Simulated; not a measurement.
# Tl2H8Cs4, PBE: a self-consistent calculation at fixed positions

Program: an electronic-structure code (development build), plane waves with its own PAW datasets. The cell is a known structure type with other elements put in, then strained and with its atoms displaced. It was generated, and needn't be a real material.

## Input

Lengths are in Å, energies in eV and positions fractional. Keys for the starting density, mixing and convergence are left out.

```yaml
crystal:
  lattice:
    - [6.082111, 0.040502, -0.045682]
    - [0.040502, 6.154112, 0.059755]
    - [-0.066599, 0.087114, 8.954745]
  atoms:
    - { symbol: Tl, position: [0.010106, 0.008411, 0.00516] }
    - { symbol: Tl, position: [0.495543, 0.48856, 0.499396] }
    - { symbol: H, position: [0.197531, 0.19531, 0.999676] }
    - { symbol: H, position: [0.300977, 0.709027, 0.498377] }
    - { symbol: H, position: [0.79346, 0.807787, 0.994572] }
    - { symbol: H, position: [0.695372, 0.305114, 0.502314] }
    - { symbol: H, position: [0.989827, 0.015287, 0.193641] }
    - { symbol: H, position: [0.48113, 0.506223, 0.697998] }
    - { symbol: H, position: [0.492801, 0.508359, 0.303692] }
    - { symbol: H, position: [0.999914, 0.005945, 0.801582] }
    - { symbol: Cs, position: [0.992459, 0.49551, 0.245034] }
    - { symbol: Cs, position: [0.005432, 0.491415, 0.747566] }
    - { symbol: Cs, position: [0.498628, 0.003386, 0.244901] }
    - { symbol: Cs, position: [0.513882, 3.0e-05, 0.753094] }
kpoints:
  mp_grid: { grid: [3, 3, 2], shift: [0.5, 0.0, 0.5] }
magnetization:
  spin_polarized: false
scf:
  occupations: { method: fermi_dirac }
  lower_state_search: "off"
hamiltonian:
  pseudopotentials: { kind: paw }
  xc: pbe
basis:
  ecutwfc: 420
```

## Result

- Free energy: -45693.5940 eV per cell, -3263.8281 eV per atom (its zero depends on the PAW datasets)
- Energy extrapolated to zero smearing: -45693.4738 eV per cell
- Valence electrons: 70
- k-points at the start of the run: 9
- Spin: not polarised

Electrons near each atom are the smooth valence density's integral over a sphere (radii in Å: Tl 1.40, H 0.66, Cs 1.40). The spheres may overlap, only waves up to 11 Å⁻¹ are summed, and the values aren't ionic charges.

| Atom | Electrons |
|---|---|
| Tl 1 | 11.73 |
| Tl 2 | 11.71 |
| H 3 | 0.72 |
| H 4 | 0.65 |
| H 5 | 0.65 |
| H 6 | 0.71 |
| H 7 | 0.69 |
| H 8 | 0.66 |
| H 9 | 0.67 |
| H 10 | 0.65 |
| Cs 11 | 6.70 |
| Cs 12 | 6.70 |
| Cs 13 | 6.70 |
| Cs 14 | 6.70 |

Long-wave Fourier components of the smooth valence density, as its integral over the cell times exp(-iG·r), in electrons:

| h k l | d, Å | Re | Im |
|---|---|---|---|
| 0 0 1 | 8.953 | 0.53 | -0.35 |
| 0 1 0 | 6.153 | 0.12 | -2.03 |
| 1 0 0 | 6.081 | -0.07 | -0.51 |
| 0 1 1 | 5.118 | 22.9 | -0.12 |
| 1 0 -1 | 5.066 | 22.4 | 0.04 |
| 0 1 -1 | 5.025 | 22.8 | 0.36 |
| 1 0 1 | 4.995 | 22.2 | -0.40 |
| 0 0 2 | 4.476 | -1.25 | -1.13 |
| 1 1 0 | 4.355 | 2.24 | -0.21 |
| 1 -1 0 | 4.296 | 2.40 | 0.53 |
| 1 1 1 | 3.921 | -4.17 | -2.20 |
| 1 1 -1 | 3.911 | -2.76 | -1.57 |
| 1 -1 -1 | 3.911 | 3.84 | 0.66 |
| 1 -1 1 | 3.837 | 1.93 | 0.21 |

This state isn't known to be the ground state.
